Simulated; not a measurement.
# Pb3Tb, r2SCAN: a self-consistent calculation at fixed positions

Program: an electronic-structure code (development build), plane waves with its own PAW datasets. The cell is a known structure type with other elements put in, at an estimated volume. It was generated, and needn't be a real material.

## Input

Lengths are in Å, energies in eV and positions fractional. Keys for the starting density, mixing and convergence are left out.

```yaml
crystal:
  lattice:
    - [4.870417, 0.0, 0.0]
    - [0.0, 4.870417, 0.0]
    - [0.0, 0.0, 4.870417]
  atoms:
    - { symbol: Pb, position: [0.0, 0.5, 0.5] }
    - { symbol: Pb, position: [0.5, 0.0, 0.5] }
    - { symbol: Pb, position: [0.5, 0.5, 0.0] }
    - { symbol: Tb, position: [0.0, 0.0, 0.0] }
kpoints:
  mp_grid: { grid: [4, 4, 4], shift: [0.0, 0.0, 0.0] }
magnetization:
  spin_polarized: false
scf:
  occupations: { method: fermi_dirac }
  lower_state_search: standard
hamiltonian:
  pseudopotentials: { kind: paw }
  xc: r2scan
basis:
  ecutwfc: 500
```

## Result

- Free energy: -45715.6446 eV per cell, -11428.9112 eV per atom (its zero depends on the PAW datasets)
- Energy extrapolated to zero smearing: -45715.5588 eV per cell
- Valence electrons: 61
- k-points at the start of the run: 36 (the crystal's symmetry wasn't imposed)
- Spin: not polarised

Electrons near each atom are the smooth valence density's integral over a sphere (radii in Å: Pb 1.40, Tb 1.40). The spheres may overlap, only waves up to 11 Å⁻¹ are summed, and the values aren't ionic charges.

| Atom | Electrons |
|---|---|
| Pb 1 | 12.06 |
| Pb 2 | 12.06 |
| Pb 3 | 12.06 |
| Tb 4 | 16.75 |

Long-wave Fourier components of the smooth valence density, as its integral over the cell times exp(-iG·r), in electrons:

| h k l | d, Å | Re | Im |
|---|---|---|---|
| 0 0 1 | 4.870 | 4.46 | 0.00 |
| 0 1 0 | 4.870 | 4.46 | 0.00 |
| 1 0 0 | 4.870 | 4.46 | 0.00 |
| 0 1 1 | 3.444 | 4.12 | 0.00 |
| 0 1 -1 | 3.444 | 4.12 | 0.00 |
| 1 0 1 | 3.444 | 4.12 | 0.00 |
| 1 0 -1 | 3.444 | 4.12 | 0.00 |
| 1 1 0 | 3.444 | 4.12 | 0.00 |
| 1 -1 0 | 3.444 | 4.12 | 0.00 |
| 1 1 1 | 2.812 | 31.9 | 0.00 |
| 1 1 -1 | 2.812 | 31.9 | 0.00 |
| 1 -1 1 | 2.812 | 31.9 | 0.00 |
| 1 -1 -1 | 2.812 | 31.9 | 0.00 |
| 0 0 2 | 2.435 | 27.1 | 0.00 |

This state isn't known to be the ground state.
